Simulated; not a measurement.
# LaZn, r2SCAN: a self-consistent calculation at fixed positions

Program: an electronic-structure code (development build), plane waves with its own PAW datasets. The cell matches entry 1538183 of the Crystallography Open Database, at 1.045 times its volume per atom.

## Input

Lengths are in Å, energies in eV and positions fractional. Keys for the starting density, mixing and convergence are left out.

```yaml
crystal:
  lattice:
    - [3.81481051, 0.0, 0.0]
    - [0.0, 3.81481051, 0.0]
    - [0.0, 0.0, 3.81481051]
  atoms:
    - { symbol: La, position: [0.0, 0.0, 0.0] }
    - { symbol: Zn, position: [0.5, 0.5, 0.5] }
kpoints:
  mp_grid: { grid: [5, 5, 5], shift: [0.5, 0.5, 0.5] }
magnetization:
  spin_polarized: false
scf:
  occupations: { method: gaussian, width: 0.0337 }
  lower_state_search: "off"
hamiltonian:
  pseudopotentials: { kind: paw }
  xc: r2scan
basis:
  ecutwfc: 500
```

## Result

- Free energy: -9590.9496 eV per cell, -4795.4748 eV per atom (its zero depends on the PAW datasets)
- Energy extrapolated to zero smearing: -9590.9485 eV per cell
- Valence electrons: 23
- k-points at the start of the run: 10
- Spin: not polarised

Electrons near each atom are the smooth valence density's integral over a sphere (radii in Å: La 1.40, Zn 1.40). The spheres may overlap, only waves up to 11 Å⁻¹ are summed, and the values aren't ionic charges.

| Atom | Electrons |
|---|---|
| La 1 | 8.19 |
| Zn 2 | 11.15 |

Long-wave Fourier components of the smooth valence density, as its integral over the cell times exp(-iG·r), in electrons:

| h k l | d, Å | Re | Im |
|---|---|---|---|
| 0 0 1 | 3.815 | -3.98 | 0.00 |
| 0 1 0 | 3.815 | -3.98 | 0.00 |
| 1 0 0 | 3.815 | -3.98 | 0.00 |
| 0 1 1 | 2.697 | 11.1 | 0.00 |
| 0 1 -1 | 2.697 | 11.1 | 0.00 |
| 1 0 1 | 2.697 | 11.1 | 0.00 |
| 1 0 -1 | 2.697 | 11.1 | 0.00 |
| 1 1 0 | 2.697 | 11.1 | 0.00 |
| 1 -1 0 | 2.697 | 11.1 | 0.00 |
| 1 1 1 | 2.203 | -4.75 | 0.00 |
| 1 1 -1 | 2.203 | -4.75 | 0.00 |
| 1 -1 1 | 2.203 | -4.75 | 0.00 |
| 1 -1 -1 | 2.203 | -4.75 | 0.00 |
| 0 0 2 | 1.907 | 7.29 | 0.00 |

This state isn't known to be the ground state.
